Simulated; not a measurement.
# Pt2H8K4, r2SCAN: a self-consistent calculation at fixed positions

Program: an electronic-structure code (development build), plane waves with its own PAW datasets. The cell is strained, with displaced atoms. It was generated, and needn't be a real material.

## Input

Lengths are in Å, energies in eV and positions fractional. Keys for the starting density, mixing and convergence are left out.

```yaml
crystal:
  lattice:
    - [5.589026, 0.002189, 0.005164]
    - [0.002189, 5.586196, -0.000446]
    - [0.00748, -0.000646, 8.103717]
  atoms:
    - { symbol: Pt, position: [0.007718, 0.000283, 0.002645] }
    - { symbol: Pt, position: [0.496677, 0.4999, 0.497416] }
    - { symbol: H, position: [0.195479, 0.209867, 0.000977] }
    - { symbol: H, position: [0.295412, 0.704889, 0.501583] }
    - { symbol: H, position: [0.801429, 0.790281, 0.998063] }
    - { symbol: H, position: [0.705536, 0.292424, 0.495447] }
    - { symbol: H, position: [0.999607, 0.993725, 0.196037] }
    - { symbol: H, position: [0.496528, 0.495306, 0.696026] }
    - { symbol: H, position: [0.500177, 0.505844, 0.306868] }
    - { symbol: H, position: [0.001501, 0.000805, 0.803267] }
    - { symbol: K, position: [0.002024, 0.498463, 0.250385] }
    - { symbol: K, position: [0.998189, 0.499513, 0.745885] }
    - { symbol: K, position: [0.493818, 0.993744, 0.251664] }
    - { symbol: K, position: [0.499279, 0.998628, 0.749757] }
kpoints:
  mp_grid: { grid: [3, 3, 3], shift: [0.5, 0.5, 0.5] }
magnetization:
  spin_polarized: false
scf:
  occupations: { method: methfessel_paxton, width: 0.0239 }
  lower_state_search: "off"
hamiltonian:
  pseudopotentials: { kind: paw }
  xc: r2scan
basis:
  ecutwfc: 500
```

## Result

- Free energy: -31377.6847 eV per cell, -2241.2632 eV per atom (its zero depends on the PAW datasets)
- Energy extrapolated to zero smearing: -31377.6847 eV per cell
- Valence electrons: 80
- k-points at the start of the run: 14
- Spin: not polarised

Electrons near each atom are the smooth valence density's integral over a sphere (radii in Å: Pt 1.40, H 0.66, K 1.40). The spheres may overlap, only waves up to 11 Å⁻¹ are summed, and the values aren't ionic charges.

| Atom | Electrons |
|---|---|
| Pt 1 | 17.53 |
| Pt 2 | 17.54 |
| H 3 | 0.76 |
| H 4 | 0.74 |
| H 5 | 0.72 |
| H 6 | 0.72 |
| H 7 | 0.77 |
| H 8 | 0.74 |
| H 9 | 0.78 |
| H 10 | 0.74 |
| K 11 | 7.83 |
| K 12 | 7.83 |
| K 13 | 7.83 |
| K 14 | 7.83 |

Long-wave Fourier components of the smooth valence density, as its integral over the cell times exp(-iG·r), in electrons:

| h k l | d, Å | Re | Im |
|---|---|---|---|
| 0 0 1 | 8.104 | -0.34 | -0.56 |
| 1 0 0 | 5.589 | 0.08 | -1.42 |
| 0 1 0 | 5.586 | -0.05 | 0.25 |
| 1 0 1 | 4.605 | 30.8 | -0.41 |
| 0 1 -1 | 4.600 | 31.0 | 0.00 |
| 0 1 1 | 4.599 | 31.4 | 0.00 |
| 1 0 -1 | 4.597 | 31.5 | -0.38 |
| 0 0 2 | 4.052 | 2.68 | -0.13 |
| 1 1 0 | 3.953 | 5.71 | -1.00 |
| 1 -1 0 | 3.950 | 5.67 | -0.22 |
| 1 1 1 | 3.554 | -3.17 | -1.35 |
| 1 -1 1 | 3.552 | 3.42 | -1.25 |
| 1 1 -1 | 3.551 | -2.54 | -0.49 |
| 1 -1 -1 | 3.548 | 3.13 | -0.49 |

This state isn't known to be the ground state.
